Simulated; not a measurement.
# O5HfNa2H6, a composed functional: a self-consistent calculation at fixed positions

Program: an electronic-structure code (development build), plane waves with its own PAW datasets. The cell is a crystal's, with a point defect. It was generated, and needn't be a real material.

## Input

Lengths are in Å, energies in eV and positions fractional. Keys for the starting density, mixing and convergence are left out.

```yaml
crystal:
  lattice:
    - [2.969391, 1.568246, 4.618615]
    - [-3.050234, 1.709895, 4.618021]
    - [0.082251, -3.561869, 4.722122]
  atoms:
    - { symbol: O, position: [0.290199, 0.585732, 0.864823] }
    - { symbol: O, position: [0.865858, 0.288037, 0.585926] }
    - { symbol: O, position: [0.412458, 0.133919, 0.709175] }
    - { symbol: O, position: [0.708752, 0.413653, 0.129888] }
    - { symbol: O, position: [0.132874, 0.710769, 0.409018] }
    - { symbol: Hf, position: [0.501277, 0.501771, 0.497219] }
    - { symbol: Na, position: [0.833388, 0.834562, 0.829248] }
    - { symbol: Na, position: [0.165546, 0.167915, 0.167659] }
    - { symbol: H, position: [0.640567, 0.938075, 0.372316] }
    - { symbol: H, position: [0.37026, 0.636499, 0.941751] }
    - { symbol: H, position: [0.940115, 0.369674, 0.634943] }
    - { symbol: H, position: [0.358686, 0.059848, 0.629892] }
    - { symbol: H, position: [0.624116, 0.359074, 0.064005] }
    - { symbol: H, position: [0.060535, 0.63168, 0.354059] }
kpoints:
  mp_grid: { grid: [4, 4, 4], shift: [0.5, 0.0, 0.0] }
magnetization:
  spin_polarized: false
scf:
  occupations: { method: fermi_dirac }
  lower_state_search: "off"
hamiltonian:
  pseudopotentials: { kind: paw }
  xc: { exchange: { b88: 0.58, pbe: 0.42 }, correlation: pbe }
basis:
  ecutwfc: 420
```

## Result

- Free energy: -21659.9425 eV per cell, -1547.1387 eV per atom (its zero depends on the PAW datasets)
- Energy extrapolated to zero smearing: -21659.9425 eV per cell
- Valence electrons: 80
- k-points at the start of the run: 32
- Spin: not polarised

Electrons near each atom are the smooth valence density's integral over a sphere (radii in Å: O 0.95, Hf 1.40, Na 1.40, H 0.66). The spheres may overlap, only waves up to 11 Å⁻¹ are summed, and the values aren't ionic charges.

| Atom | Electrons |
|---|---|
| O 1 | 5.88 |
| O 2 | 5.90 |
| O 3 | 5.87 |
| O 4 | 5.89 |
| O 5 | 5.88 |
| Hf 6 | 24.22 |
| Na 7 | 8.32 |
| Na 8 | 8.34 |
| H 9 | 0.57 |
| H 10 | 1.04 |
| H 11 | 1.09 |
| H 12 | 1.05 |
| H 13 | 1.07 |
| H 14 | 1.07 |

Long-wave Fourier components of the smooth valence density, as its integral over the cell times exp(-iG·r), in electrons:

| h k l | d, Å | Re | Im |
|---|---|---|---|
| 0 1 0 | 4.934 | -22.6 | -3.86 |
| 0 0 1 | 4.933 | -18.2 | 4.79 |
| 1 0 0 | 4.760 | -14.5 | -2.45 |
| 1 1 1 | 4.650 | -33.4 | -5.39 |
| 1 0 1 | 4.268 | 12.4 | -3.78 |
| 0 1 1 | 4.159 | 12.7 | 4.21 |
| 1 1 0 | 4.088 | 20.7 | 1.40 |
| 0 1 -1 | 3.064 | 20.6 | -2.69 |
| 1 -1 0 | 3.007 | 17.9 | -3.97 |
| 1 1 2 | 2.951 | 3.22 | 0.36 |
| 1 0 -1 | 2.941 | 18.2 | 3.57 |
| 1 2 1 | 2.890 | 11.2 | -2.67 |
| 2 1 1 | 2.852 | 9.15 | 3.76 |
| 1 -1 1 | 2.620 | -7.94 | -0.05 |

This state isn't known to be the ground state.
